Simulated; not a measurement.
# Pb2Eu2Zn2F2, PBE: a self-consistent calculation at fixed positions

Program: an electronic-structure code (development build), plane waves with its own PAW datasets. The cell is a known structure type with other elements put in, then strained and with its atoms displaced. It was generated, and needn't be a real material.

## Input

Lengths are in Å, energies in eV and positions fractional. Keys for the starting density, mixing and convergence are left out.

```yaml
crystal:
  lattice:
    - [4.540851, -0.135242, -0.015784]
    - [-0.135242, 4.448336, -0.151013]
    - [-0.034538, -0.330446, 9.858522]
  atoms:
    - { symbol: Pb, position: [0.007801, 0.528643, 0.334936] }
    - { symbol: Pb, position: [0.500785, 0.901307, 0.649596] }
    - { symbol: Eu, position: [0.535928, 0.033391, 0.132476] }
    - { symbol: Eu, position: [0.012684, 0.488504, 0.839241] }
    - { symbol: Zn, position: [0.949033, 0.007196, 0.511036] }
    - { symbol: Zn, position: [0.482997, 0.49226, 0.472145] }
    - { symbol: F, position: [0.391132, 0.483403, 0.01865] }
    - { symbol: F, position: [0.941569, 0.005455, 0.998999] }
kpoints:
  mp_grid: { grid: [4, 4, 2], shift: [0.5, 0.0, 0.5] }
magnetization:
  spin_polarized: false
scf:
  occupations: { method: fermi_dirac }
  lower_state_search: "off"
hamiltonian:
  pseudopotentials: { kind: paw }
  xc: pbe
basis:
  ecutwfc: 420
```

## Result

- Free energy: -49591.4468 eV per cell, -6198.9309 eV per atom (its zero depends on the PAW datasets)
- Energy extrapolated to zero smearing: -49590.5238 eV per cell
- Valence electrons: 100
- k-points at the start of the run: 16
- Spin: not polarised

Electrons near each atom are the smooth valence density's integral over a sphere (radii in Å: Pb 1.40, Eu 1.40, Zn 1.40, F 0.96). The spheres may overlap, only waves up to 11 Å⁻¹ are summed, and the values aren't ionic charges.

| Atom | Electrons |
|---|---|
| Pb 1 | 12.19 |
| Pb 2 | 12.23 |
| Eu 3 | 14.66 |
| Eu 4 | 14.64 |
| Zn 5 | 11.24 |
| Zn 6 | 11.35 |
| F 7 | 6.68 |
| F 8 | 6.68 |

Long-wave Fourier components of the smooth valence density, as its integral over the cell times exp(-iG·r), in electrons:

| h k l | d, Å | Re | Im |
|---|---|---|---|
| 0 0 1 | 9.841 | -4.56 | -0.97 |
| 0 0 2 | 4.921 | 16.9 | -1.41 |
| 1 0 0 | 4.535 | 0.80 | 1.72 |
| 0 1 0 | 4.435 | -1.95 | 2.43 |
| 0 1 -1 | 4.150 | 6.10 | -5.43 |
| 1 0 -1 | 4.134 | -0.92 | -7.57 |
| 1 0 1 | 4.103 | 2.13 | 3.17 |
| 0 1 1 | 3.944 | -2.62 | -7.13 |
| 0 1 -2 | 3.411 | 4.46 | 33.5 |
| 1 0 -2 | 3.351 | -7.37 | -31.1 |
| 1 0 2 | 3.318 | -0.61 | 32.3 |
| 0 0 3 | 3.280 | -7.87 | -7.27 |
| 1 -1 0 | 3.271 | -8.21 | 14.5 |
| 0 1 2 | 3.189 | 7.55 | -37.9 |

This state isn't known to be the ground state.
